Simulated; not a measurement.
# NbO3K, PBE with spin-orbit coupling: a self-consistent calculation at fixed positions

Program: an electronic-structure code (development build), plane waves with its own PAW datasets. The cell matches entry 1531431 of the Crystallography Open Database, at 1.039 times its volume per atom.

## Input

Lengths are in Å, energies in eV and positions fractional. Keys for the starting density, mixing and convergence are left out.

```yaml
crystal:
  lattice:
    - [4.04677664, 0.0, 0.0]
    - [0.0, 4.04677664, 0.0]
    - [0.0, 0.0, 4.11462801]
  atoms:
    - { symbol: Nb, position: [0.5, 0.5, 0.5], spin: 1, spin_axis: [0.0, 0.0, 1.0] }
    - { symbol: O, position: [0.5, 0.5, 0.044] }
    - { symbol: K, position: [0.0, 0.0, 0.018] }
    - { symbol: O, position: [0.5, 0.0, 0.54] }
    - { symbol: O, position: [0.0, 0.5, 0.54] }
kpoints:
  mp_grid: { grid: [5, 5, 5], shift: [0.0, 0.0, 0.0] }
magnetization:
  noncollinear: true
  spin_orbit: true
scf:
  occupations: { method: fermi_dirac }
hamiltonian:
  pseudopotentials: { kind: paw_fr }
  xc: pbe
basis:
  ecutwfc: 420
```

## Result

- Free energy: -7798.5871 eV per cell, -1559.7174 eV per atom (its zero depends on the PAW datasets)
- Energy extrapolated to zero smearing: -7798.5871 eV per cell
- Valence electrons: 40
- k-points at the start of the run: 20
- Spin: spinor wavefunctions, with every site's spin moment under 0.01 μB

Electrons near each atom are the smooth valence density's integral over a sphere (radii in Å: Nb 1.40, O 0.95, K 1.40). The spheres may overlap, only waves up to 11 Å⁻¹ are summed, and the values aren't ionic charges.

| Atom | Electrons |
|---|---|
| Nb 1 | 11.81 |
| O 2 | 5.73 |
| K 3 | 7.91 |
| O 4 | 5.72 |
| O 5 | 5.72 |

Long-wave Fourier components of the smooth valence density, as its integral over the cell times exp(-iG·r), in electrons:

| h k l | d, Å | Re | Im |
|---|---|---|---|
| 0 0 1 | 4.115 | -7.41 | 0.42 |
| 0 1 0 | 4.047 | -7.40 | 0.00 |
| 1 0 0 | 4.047 | -7.40 | 0.00 |
| 0 1 1 | 2.885 | 6.93 | 0.70 |
| 0 1 -1 | 2.885 | 6.93 | -0.70 |
| 1 0 1 | 2.885 | 6.93 | 0.70 |
| 1 0 -1 | 2.885 | 6.93 | -0.70 |
| 1 1 0 | 2.861 | 6.70 | 0.00 |
| 1 -1 0 | 2.861 | 6.70 | 0.00 |
| 1 1 1 | 2.349 | 9.60 | -3.31 |
| 1 1 -1 | 2.349 | 9.60 | 3.31 |
| 1 -1 1 | 2.349 | 9.60 | -3.31 |
| 1 -1 -1 | 2.349 | 9.60 | 3.31 |
| 0 0 2 | 2.057 | 15.1 | -5.43 |

This state isn't known to be the ground state.
